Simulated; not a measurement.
# Sn2PNa6, LDA: a self-consistent calculation at fixed positions

Program: an electronic-structure code (development build), plane waves with its own PAW datasets. The cell is a known structure type with other elements put in, at an estimated volume. It was generated, and needn't be a real material.

## Input

Lengths are in Å, energies in eV and positions fractional. Keys for the starting density, mixing and convergence are left out.

```yaml
crystal:
  lattice:
    - [0.0, 5.548751, 0.0]
    - [5.107957, -2.774375, 0.0]
    - [1.325838, 0.0, -9.350901]
  atoms:
    - { symbol: Sn, position: [0.14474, 0.28948, 0.75097] }
    - { symbol: Sn, position: [0.85526, 0.71052, 0.24903] }
    - { symbol: P, position: [0.0, 0.0, 0.0] }
    - { symbol: Na, position: [0.4703, 0.9406, 0.7247] }
    - { symbol: Na, position: [0.5297, 0.0594, 0.2753] }
    - { symbol: Na, position: [0.2926, 0.5852, 0.0705] }
    - { symbol: Na, position: [0.7074, 0.4148, 0.9295] }
    - { symbol: Na, position: [0.1736, 0.3472, 0.4092] }
    - { symbol: Na, position: [0.8264, 0.6528, 0.5908] }
kpoints:
  mp_grid: { grid: [4, 4, 2], shift: [0.0, 0.5, 0.0] }
magnetization:
  spin_polarized: false
scf:
  occupations: { method: cold, width: 0.0208 }
  lower_state_search: "off"
hamiltonian:
  pseudopotentials: { kind: paw }
  xc: lda
basis:
  ecutwfc: 420
```

## Result

- Free energy: -21285.6085 eV per cell, -2365.0676 eV per atom (its zero depends on the PAW datasets)
- Energy extrapolated to zero smearing: -21285.6083 eV per cell
- Valence electrons: 87
- k-points at the start of the run: 12
- Spin: not polarised

Electrons near each atom are the smooth valence density's integral over a sphere (radii in Å: Sn 1.40, P 1.39, Na 1.40). The spheres may overlap, only waves up to 11 Å⁻¹ are summed, and the values aren't ionic charges.

| Atom | Electrons |
|---|---|
| Sn 1 | 12.24 |
| Sn 2 | 12.24 |
| P 3 | 4.26 |
| Na 4 | 8.23 |
| Na 5 | 8.23 |
| Na 6 | 8.24 |
| Na 7 | 8.24 |
| Na 8 | 8.24 |
| Na 9 | 8.24 |

Long-wave Fourier components of the smooth valence density, as its integral over the cell times exp(-iG·r), in electrons:

| h k l | d, Å | Re | Im |
|---|---|---|---|
| 0 0 1 | 9.351 | 3.05 | 0.00 |
| 0 1 0 | 5.057 | -9.89 | 0.00 |
| 1 0 0 | 4.865 | 5.05 | 0.00 |
| 1 -1 0 | 4.865 | 5.05 | 0.00 |
| 0 1 1 | 4.735 | 8.97 | 0.00 |
| 0 0 2 | 4.676 | -17.1 | 0.00 |
| 1 0 1 | 4.440 | 2.24 | 0.00 |
| 1 -1 -1 | 4.440 | 2.24 | 0.00 |
| 0 1 -1 | 4.208 | -15.1 | 0.00 |
| 1 0 -1 | 4.201 | -9.70 | 0.00 |
| 1 -1 1 | 4.201 | -9.70 | 0.00 |
| 0 1 2 | 3.702 | 1.52 | 0.00 |
| 1 0 2 | 3.491 | 4.80 | 0.00 |
| 1 -1 -2 | 3.491 | 4.80 | 0.00 |

This state isn't known to be the ground state.
